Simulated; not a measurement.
# Ba2Sn2Ag4S7, PBE: a self-consistent calculation at fixed positions

Program: an electronic-structure code (development build), plane waves with its own PAW datasets. The cell is a crystal's, with a point defect. It was generated, and needn't be a real material.

## Input

Lengths are in Å, energies in eV and positions fractional. Keys for the starting density, mixing and convergence are left out.

```yaml
crystal:
  lattice:
    - [-0.00123, 7.964881, 6.730085]
    - [3.491516, -3.979494, 3.360913]
    - [3.486149, 3.976597, -3.358762]
  atoms:
    - { symbol: Ba, position: [0.996749, 0.008941, 0.973696] }
    - { symbol: Ba, position: [0.486753, 0.502053, 0.525487] }
    - { symbol: Sn, position: [0.250776, 0.72433, 0.222451] }
    - { symbol: Sn, position: [0.736777, 0.246154, 0.748442] }
    - { symbol: Ag, position: [0.107161, 0.404644, 0.591014] }
    - { symbol: Ag, position: [0.605413, 0.910147, 0.11523] }
    - { symbol: Ag, position: [0.414967, 0.074555, 0.917494] }
    - { symbol: Ag, position: [0.894433, 0.633346, 0.42217] }
    - { symbol: S, position: [0.273273, 0.159848, 0.313683] }
    - { symbol: S, position: [0.429743, 0.592197, 0.059227] }
    - { symbol: S, position: [0.941386, 0.050189, 0.510843] }
    - { symbol: S, position: [0.245199, 0.771417, 0.632596] }
    - { symbol: S, position: [0.733403, 0.24783, 0.124] }
    - { symbol: S, position: [0.041029, 0.574421, 0.081248] }
    - { symbol: S, position: [0.560689, 0.035769, 0.57683] }
kpoints:
  mp_grid: { grid: [2, 3, 3], shift: [0.5, 0.5, 0.5] }
magnetization:
  spin_polarized: true
scf:
  occupations: { method: fermi_dirac }
hamiltonian:
  pseudopotentials: { kind: paw }
  xc: pbe
total_charge: 1
basis:
  ecutwfc: 420
```

## Result

- Free energy: -60641.1186 eV per cell, -4042.7412 eV per atom (its zero depends on the PAW datasets)
- Energy extrapolated to zero smearing: -60641.0541 eV per cell
- Valence electrons: 165
- k-points at the start of the run: 9
- Spin: collinear, with every site's spin moment under 0.01 μB

Electrons near each atom are the smooth valence density's integral over a sphere (radii in Å: Ba 1.40, Sn 1.40, Ag 1.40, S 1.32). The spheres may overlap, only waves up to 11 Å⁻¹ are summed, and the values aren't ionic charges.

| Atom | Electrons |
|---|---|
| Ba 1 | 7.33 |
| Ba 2 | 7.36 |
| Sn 3 | 12.53 |
| Sn 4 | 12.38 |
| Ag 5 | 18.02 |
| Ag 6 | 18.08 |
| Ag 7 | 18.02 |
| Ag 8 | 18.00 |
| S 9 | 5.33 |
| S 10 | 5.58 |
| S 11 | 5.31 |
| S 12 | 5.35 |
| S 13 | 5.42 |
| S 14 | 5.36 |
| S 15 | 5.49 |

Long-wave Fourier components of the smooth valence density, as its integral over the cell times exp(-iG·r), in electrons:

| h k l | d, Å | Re | Im |
|---|---|---|---|
| 1 0 0 | 10.281 | -3.43 | -4.15 |
| 0 1 0 | 5.774 | 6.82 | 1.94 |
| 0 0 1 | 5.769 | -2.08 | -4.90 |
| 1 -1 0 | 5.249 | -38.2 | 5.65 |
| 1 0 1 | 5.245 | -32.6 | 1.08 |
| 2 0 0 | 5.141 | 10.4 | -0.63 |
| 0 1 -1 | 5.134 | 5.21 | -1.47 |
| 1 -1 1 | 4.934 | -9.97 | -3.22 |
| 1 1 0 | 4.844 | -22.9 | 10.9 |
| 1 0 -1 | 4.841 | -30.7 | 0.39 |
| 1 1 -1 | 4.314 | 2.92 | -8.35 |
| 2 -1 0 | 4.032 | 10.8 | -3.09 |
| 2 0 1 | 4.030 | 4.77 | 4.39 |
| 2 -1 1 | 3.980 | -29.6 | 3.06 |

This state isn't known to be the ground state.
